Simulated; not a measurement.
# SbP2F8Ba, PBE with spin-orbit coupling: a self-consistent calculation at fixed positions

Program: an electronic-structure code (development build), plane waves with its own PAW datasets. The cell is a known structure type with other elements put in, at an estimated volume. It was generated, and needn't be a real material.

## Input

Lengths are in Å, energies in eV and positions fractional. Keys for the starting density, mixing and convergence are left out.

```yaml
crystal:
  lattice:
    - [4.953364, 0.0, 0.0]
    - [-2.476682, 4.289743, 0.0]
    - [0.0, 0.0, 9.472233]
  atoms:
    - { symbol: Sb, position: [0.0, 0.0, 0.5] }
    - { symbol: P, position: [0.33333, 0.66667, 0.6881] }
    - { symbol: P, position: [0.66667, 0.33333, 0.3119] }
    - { symbol: F, position: [0.33333, 0.66667, 0.848] }
    - { symbol: F, position: [0.66667, 0.33333, 0.152] }
    - { symbol: F, position: [0.351, 0.056, 0.3754] }
    - { symbol: F, position: [0.944, 0.295, 0.3754] }
    - { symbol: F, position: [0.705, 0.649, 0.3754] }
    - { symbol: F, position: [0.649, 0.944, 0.6246] }
    - { symbol: F, position: [0.056, 0.705, 0.6246] }
    - { symbol: F, position: [0.295, 0.351, 0.6246] }
    - { symbol: Ba, position: [0.0, 0.0, 0.0] }
kpoints:
  mp_grid: { grid: [4, 4, 2], shift: [0.0, 0.0, 0.0] }
magnetization:
  noncollinear: true
  spin_orbit: true
scf:
  occupations: { method: methfessel_paxton, width: 0.08 }
hamiltonian:
  pseudopotentials: { kind: paw_fr }
  xc: pbe
basis:
  ecutwfc: 420
```

## Result

- Free energy: -20398.8840 eV per cell, -1699.9070 eV per atom (its zero depends on the PAW datasets)
- Energy extrapolated to zero smearing: -20398.8808 eV per cell
- Valence electrons: 91
- k-points at the start of the run: 8
- Spin: spinor wavefunctions, with every site's spin moment under 0.01 μB

Electrons near each atom are the smooth valence density's integral over a sphere (radii in Å: Sb 1.40, P 1.39, F 0.96, Ba 1.40). The spheres may overlap, only waves up to 11 Å⁻¹ are summed, and the values aren't ionic charges.

| Atom | Electrons |
|---|---|
| Sb 1 | 14.00 |
| P 2 | 9.58 |
| P 3 | 9.58 |
| F 4 | 6.87 |
| F 5 | 6.87 |
| F 6 | 6.92 |
| F 7 | 6.92 |
| F 8 | 6.92 |
| F 9 | 6.92 |
| F 10 | 6.92 |
| F 11 | 6.92 |
| Ba 12 | 7.34 |

Long-wave Fourier components of the smooth valence density, as its integral over the cell times exp(-iG·r), in electrons:

| h k l | d, Å | Re | Im |
|---|---|---|---|
| 0 0 1 | 9.472 | -29.5 | 0.00 |
| 0 0 2 | 4.736 | 9.27 | 0.00 |
| 0 1 0 | 4.290 | 8.47 | 0.00 |
| 1 0 0 | 4.290 | 8.47 | 0.00 |
| 1 -1 0 | 4.290 | 8.47 | 0.00 |
| 0 1 1 | 3.908 | -25.2 | 0.00 |
| 0 1 -1 | 3.908 | 7.71 | 0.00 |
| 1 0 1 | 3.908 | 7.71 | 0.00 |
| 1 0 -1 | 3.908 | -25.2 | 0.00 |
| 1 -1 1 | 3.908 | -25.2 | 0.00 |
| 1 -1 -1 | 3.908 | 7.71 | 0.00 |
| 0 1 2 | 3.179 | 15.0 | 0.00 |
| 0 1 -2 | 3.179 | 17.5 | 0.00 |
| 1 0 2 | 3.179 | 17.5 | 0.00 |

This state isn't known to be the ground state.
